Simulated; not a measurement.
# Ag2EuSi2, PBE +U with spin-orbit coupling: a self-consistent calculation at fixed positions

Program: an electronic-structure code (development build), plane waves with its own PAW datasets. The cell is strained, with displaced atoms. It was generated, and needn't be a real material.

## Input

Lengths are in Å, energies in eV and positions fractional. Keys for the starting density, mixing and convergence are left out.

```yaml
crystal:
  lattice:
    - [-0.007983, 4.123837, -0.098413]
    - [3.995968, -0.007983, 0.008066]
    - [1.983219, 2.18938, -5.589764]
  atoms:
    - { symbol: Ag, position: [0.747888, 0.248672, 0.487472] }
    - { symbol: Ag, position: [0.241029, 0.736784, 0.495846] }
    - { symbol: Eu, position: [0.007618, 0.992606, 0.000478], spin: 7, spin_axis: [0.31368, 0.34629, -0.88413] }
    - { symbol: Si, position: [0.365274, 0.379279, 0.268836] }
    - { symbol: Si, position: [0.639875, 0.637593, 0.753167] }
kpoints:
  mp_grid: { grid: [5, 5, 3], shift: [0.0, 0.0, 0.0] }
magnetization:
  noncollinear: true
  spin_orbit: true
scf:
  occupations: { method: fermi_dirac }
hamiltonian:
  pseudopotentials: { kind: paw_fr }
  xc: pbe
  hubbard:
    projectors: all-electron-ortho-atomic
    sites: [{ species: Eu, l: f, u_eff: 7.0 }]
basis:
  ecutwfc: 420
```

## Result

- Free energy: -25233.0028 eV per cell, -5046.6006 eV per atom (its zero depends on the PAW datasets)
- Energy extrapolated to zero smearing: -25232.9704 eV per cell
- Valence electrons: 63
- k-points at the start of the run: 75
- Spin: spinor wavefunctions
- Total spin moment of the cell: about (2.1, 2.4, -6.3) μB

Electrons near each atom are the smooth valence density's integral over a sphere (radii in Å: Ag 1.40, Eu 1.40, Si 1.40). The spheres may overlap, only waves up to 11 Å⁻¹ are summed, and the values aren't ionic charges. The spin moments are the program's own, under a smooth weight round each atom that overlaps its neighbours', so an atom can show some of a neighbour's spin and they needn't add up to the total.

| Atom | Electrons | Spin moment (x, y, z), μB |
|---|---|---|
| Ag 1 | 18.50 | 0.00, 0.00, 0.00 |
| Ag 2 | 18.54 | 0.00, 0.00, 0.00 |
| Eu 3 | 14.91 | 1.95, 2.22, -5.76 |
| Si 4 | 3.74 | 0.00, 0.00, 0.00 |
| Si 5 | 3.49 | 0.00, 0.00, -0.01 |

Eigenvalues of the Hubbard occupation matrices (spin and orbital together):

- Eu 3 4f: 0.00 0.00 0.00 0.00 0.00 0.00 0.00 0.98 0.99 0.99 0.99 0.99 1.00 1.00

Long-wave Fourier components of the smooth valence density, as the integral over the cell of the density times exp(-iG·r), in electrons:

| h k l | d, Å | Re | Im |
|---|---|---|---|
| 0 0 1 | 5.540 | -19.4 | -1.77 |
| 1 0 1 | 3.923 | 9.26 | -0.36 |
| 1 0 0 | 3.803 | 9.92 | -0.50 |
| 0 1 0 | 3.764 | 8.04 | 0.62 |
| 0 1 1 | 3.754 | 9.45 | 0.85 |
| 1 -1 0 | 2.874 | -13.2 | -0.53 |
| 1 1 1 | 2.863 | -12.9 | -3.56 |
| 1 0 2 | 2.817 | 9.76 | -0.80 |
| 0 0 2 | 2.770 | 30.8 | 2.68 |
| 0 1 -1 | 2.717 | 11.5 | 0.45 |
| 0 1 2 | 2.707 | 10.3 | 0.17 |
| 1 0 -1 | 2.687 | 8.84 | -0.32 |
| 1 -1 1 | 2.589 | 30.7 | 0.09 |
| 1 1 2 | 2.575 | 30.2 | 4.05 |

This state isn't known to be the ground state.
